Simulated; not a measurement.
# CrSn3O12Ba4, r2SCAN: a self-consistent calculation at fixed positions

Program: an electronic-structure code (development build), plane waves with its own PAW datasets. The cell is a crystal's, with a point defect. It was generated, and needn't be a real material.

## Input

Lengths are in Å, energies in eV and positions fractional. Keys for the starting density, mixing and convergence are left out.

```yaml
crystal:
  lattice:
    - [4.17268021, 4.17268021, 0.0]
    - [-4.17268021, 4.17268021, 0.0]
    - [0.0, 0.0, 8.34536043]
  atoms:
    - { symbol: Cr, position: [0.0, 0.0, 0.0], spin: 2.0 }
    - { symbol: Sn, position: [0.0, 0.0, 0.5] }
    - { symbol: Sn, position: [0.5, 0.5, 0.0] }
    - { symbol: Sn, position: [0.5, 0.5, 0.5] }
    - { symbol: O, position: [0.251762416, 0.748237584, 0.0] }
    - { symbol: O, position: [0.25, 0.75, 0.5] }
    - { symbol: O, position: [0.748237584, 0.251762416, 0.0] }
    - { symbol: O, position: [0.75, 0.25, 0.5] }
    - { symbol: O, position: [0.251762416, 0.251762416, 0.0] }
    - { symbol: O, position: [0.25, 0.25, 0.5] }
    - { symbol: O, position: [0.748237584, 0.748237584, 0.0] }
    - { symbol: O, position: [0.75, 0.75, 0.5] }
    - { symbol: O, position: [0.0, 0.0, 0.251762416] }
    - { symbol: O, position: [0.0, 0.0, 0.748237584] }
    - { symbol: O, position: [0.5, 0.5, 0.25] }
    - { symbol: O, position: [0.5, 0.5, 0.75] }
    - { symbol: Ba, position: [0.5, 0.0, 0.25] }
    - { symbol: Ba, position: [0.5, 0.0, 0.75] }
    - { symbol: Ba, position: [0.0, 0.5, 0.25] }
    - { symbol: Ba, position: [0.0, 0.5, 0.75] }
kpoints:
  mp_grid: { grid: [3, 3, 2], shift: [0.0, 0.0, 0.5] }
magnetization:
  spin_polarized: true
scf:
  occupations: { method: fermi_dirac, width: 0.0533 }
hamiltonian:
  pseudopotentials: { kind: paw }
  xc: r2scan
basis:
  ecutwfc: 500
```

## Result

- Free energy: -52196.7659 eV per cell, -2609.8383 eV per atom (its zero depends on the PAW datasets)
- Energy extrapolated to zero smearing: -52196.7332 eV per cell
- Valence electrons: 168
- k-points at the start of the run: 3
- Spin: collinear
- Total spin moment of the cell: about 2.0 μB

Electrons near each atom are the smooth valence density's integral over a sphere (radii in Å: Cr 1.40, Sn 1.40, O 0.95, Ba 1.40). The spheres may overlap, only waves up to 11 Å⁻¹ are summed, and the values aren't ionic charges. The spin moments are the program's own, from other spheres that don't overlap.

| Atom | Electrons | Spin moment, μB |
|---|---|---|
| Cr 1 | 13.20 | 2.17 |
| Sn 2 | 12.58 | 0.00 |
| Sn 3 | 12.61 | 0.00 |
| Sn 4 | 12.55 | 0.00 |
| O 5 | 5.67 | -0.07 |
| O 6 | 5.73 | -0.01 |
| O 7 | 5.67 | -0.07 |
| O 8 | 5.73 | -0.01 |
| O 9 | 5.67 | -0.07 |
| O 10 | 5.73 | -0.01 |
| O 11 | 5.67 | -0.07 |
| O 12 | 5.73 | -0.01 |
| O 13 | 5.67 | -0.06 |
| O 14 | 5.67 | -0.06 |
| O 15 | 5.73 | -0.01 |
| O 16 | 5.73 | -0.01 |
| Ba 17 | 7.35 | 0.00 |
| Ba 18 | 7.35 | 0.00 |
| Ba 19 | 7.35 | 0.00 |
| Ba 20 | 7.35 | 0.00 |

Long-wave Fourier components of the smooth valence density, as its integral over the cell times exp(-iG·r), in electrons:

| h k l | d, Å | Re | Im |
|---|---|---|---|
| 0 0 1 | 8.345 | 0.16 | 0.00 |
| 1 0 0 | 5.901 | 0.29 | 0.00 |
| 0 1 0 | 5.901 | 0.29 | 0.00 |
| 1 0 1 | 4.818 | 0.35 | 0.00 |
| 1 0 -1 | 4.818 | 0.35 | 0.00 |
| 0 1 1 | 4.818 | 0.35 | 0.00 |
| 0 1 -1 | 4.818 | 0.35 | 0.00 |
| 0 0 2 | 4.173 | 40.1 | 0.00 |
| 1 -1 0 | 4.173 | 40.1 | 0.00 |
| 1 1 0 | 4.173 | 40.1 | 0.00 |
| 1 -1 1 | 3.732 | 0.86 | 0.00 |
| 1 -1 -1 | 3.732 | 0.86 | 0.00 |
| 1 1 1 | 3.732 | 0.86 | 0.00 |
| 1 1 -1 | 3.732 | 0.86 | 0.00 |

This state isn't known to be the ground state.
